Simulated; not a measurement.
# Lu2Se4, r2SCAN: a self-consistent calculation at fixed positions

Program: an electronic-structure code (development build), plane waves with its own PAW datasets. The cell is a known structure type with other elements put in, at an estimated volume. It was generated, and needn't be a real material.

## Input

Lengths are in Å, energies in eV and positions fractional. Keys for the starting density, mixing and convergence are left out.

```yaml
crystal:
  lattice:
    - [0.0, 0.0, 6.034903]
    - [4.986453, -3.093262, 3.017452]
    - [4.986453, 3.093262, -3.017452]
  atoms:
    - { symbol: Lu, position: [0.25, 0.0, 0.0] }
    - { symbol: Lu, position: [0.75, 0.0, 0.0] }
    - { symbol: Se, position: [0.21163, 0.91179, 0.33505] }
    - { symbol: Se, position: [0.78837, 0.08821, 0.66495] }
    - { symbol: Se, position: [0.28837, 0.33505, 0.91179] }
    - { symbol: Se, position: [0.71163, 0.66495, 0.08821] }
kpoints:
  mp_grid: { grid: [4, 4, 4], shift: [0.0, 0.5, 0.5] }
magnetization:
  spin_polarized: false
scf:
  occupations: { method: methfessel_paxton, width: 0.0223 }
  lower_state_search: "off"
hamiltonian:
  pseudopotentials: { kind: paw }
  xc: r2scan
basis:
  ecutwfc: 500
```

## Result

- Free energy: -51400.3603 eV per cell, -8566.7267 eV per atom (its zero depends on the PAW datasets)
- Energy extrapolated to zero smearing: -51400.3602 eV per cell
- Valence electrons: 114
- k-points at the start of the run: 17
- Spin: not polarised

Electrons near each atom are the smooth valence density's integral over a sphere (radii in Å: Lu 1.40, Se 1.40). The spheres may overlap, only waves up to 11 Å⁻¹ are summed, and the values aren't ionic charges.

| Atom | Electrons |
|---|---|
| Lu 1 | 23.75 |
| Lu 2 | 23.75 |
| Se 3 | 15.30 |
| Se 4 | 15.30 |
| Se 5 | 15.30 |
| Se 6 | 15.30 |

Long-wave Fourier components of the smooth valence density, as its integral over the cell times exp(-iG·r), in electrons:

| h k l | d, Å | Re | Im |
|---|---|---|---|
| 0 0 1 | 5.257 | 52.7 | 0.00 |
| 0 1 0 | 5.257 | 52.7 | 0.00 |
| 0 1 1 | 4.987 | 43.7 | 0.00 |
| 1 1 1 | 3.265 | -44.8 | 0.00 |
| 1 -1 -1 | 3.265 | 44.8 | 0.00 |
| 1 0 -2 | 3.265 | -44.8 | 0.00 |
| 1 2 0 | 3.265 | 44.8 | 0.00 |
| 0 1 -1 | 3.093 | -4.11 | 0.00 |
| 2 1 -1 | 3.018 | 9.13 | 0.00 |
| 0 1 2 | 2.928 | 27.2 | 0.00 |
| 0 2 1 | 2.928 | 27.2 | 0.00 |
| 1 0 1 | 2.654 | -13.2 | 0.00 |
| 1 -1 0 | 2.654 | 13.2 | 0.00 |
| 1 1 -2 | 2.654 | -13.2 | 0.00 |

This state isn't known to be the ground state.
